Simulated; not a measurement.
# F6TiCo, r2SCAN +U: a self-consistent calculation at fixed positions

Program: an electronic-structure code (development build), plane waves with its own PAW datasets. The cell is a known structure type with other elements put in, at an estimated volume. It was generated, and needn't be a real material.

## Input

Lengths are in Å, energies in eV and positions fractional. Keys for the starting density, mixing and convergence are left out.

```yaml
crystal:
  lattice:
    - [5.17534922, 0.0, 0.0]
    - [-2.58767511, 4.48198765, 0.0]
    - [-2.58767511, 1.49399555, 4.5670525]
  atoms:
    - { symbol: F, position: [0.385, 0.96, 0.21] }
    - { symbol: F, position: [0.04, 0.215, 0.21] }
    - { symbol: F, position: [0.785, 0.615, 0.21] }
    - { symbol: F, position: [0.615, 0.04, 0.79] }
    - { symbol: F, position: [0.96, 0.785, 0.79] }
    - { symbol: F, position: [0.215, 0.385, 0.79] }
    - { symbol: Ti, position: [0.0, 0.0, 0.0], spin: 1.0 }
    - { symbol: Co, position: [0.5, 0.5, 0.5], spin: -3.0 }
kpoints:
  mp_grid: { grid: [4, 4, 4], shift: [0.0, 0.0, 0.0] }
magnetization:
  spin_polarized: true
scf:
  occupations: { method: fermi_dirac, width: 0.0653 }
hamiltonian:
  pseudopotentials: { kind: paw }
  xc: r2scan
  hubbard:
    projectors: all-electron-ortho-atomic
    sites:
      - { species: Co, l: d, u: 5.09, j: 0.92 }
      - { species: Ti, l: d, u: 6.78, j: 0.42 }
basis:
  ecutwfc: 500
```

## Result

- Free energy: -12495.6050 eV per cell, -1561.9506 eV per atom (its zero depends on the PAW datasets)
- Energy extrapolated to zero smearing: -12495.6050 eV per cell
- Valence electrons: 71
- k-points at the start of the run: 14
- Spin: collinear
- Total spin moment of the cell: about -3.0 μB

Electrons near each atom are the smooth valence density's integral over a sphere (radii in Å: F 0.96, Ti 1.40, Co 1.39). The spheres may overlap, only waves up to 11 Å⁻¹ are summed, and the values aren't ionic charges. The spin moments are the program's own, from other spheres that don't overlap.

| Atom | Electrons | Spin moment, μB |
|---|---|---|
| F 1 | 6.77 | -0.01 |
| F 2 | 6.77 | -0.01 |
| F 3 | 6.77 | -0.01 |
| F 4 | 6.77 | -0.01 |
| F 5 | 6.77 | -0.01 |
| F 6 | 6.77 | -0.01 |
| Ti 7 | 12.83 | 0.00 |
| Co 8 | 15.30 | -2.82 |

Long-wave Fourier components of the smooth valence density, as its integral over the cell times exp(-iG·r), in electrons:

| h k l | d, Å | Re | Im |
|---|---|---|---|
| 0 0 1 | 4.567 | 4.22 | 0.00 |
| 1 0 0 | 4.260 | 0.16 | 0.00 |
| 1 -1 -1 | 4.260 | 0.16 | 0.00 |
| 0 1 0 | 4.260 | 0.16 | 0.00 |
| 1 0 -1 | 3.751 | 21.9 | 0.00 |
| 0 1 1 | 3.751 | 21.9 | 0.00 |
| 1 -1 0 | 3.751 | 21.9 | 0.00 |
| 1 0 1 | 2.721 | 20.0 | 0.00 |
| 1 -1 -2 | 2.721 | 20.0 | 0.00 |
| 0 1 -1 | 2.721 | 20.0 | 0.00 |
| 2 -1 -1 | 2.588 | 3.46 | 0.00 |
| 1 1 0 | 2.588 | 3.46 | 0.00 |
| 1 -2 -1 | 2.588 | 3.46 | 0.00 |
| 0 1 2 | 2.338 | -9.03 | 0.00 |

This state isn't known to be the ground state.
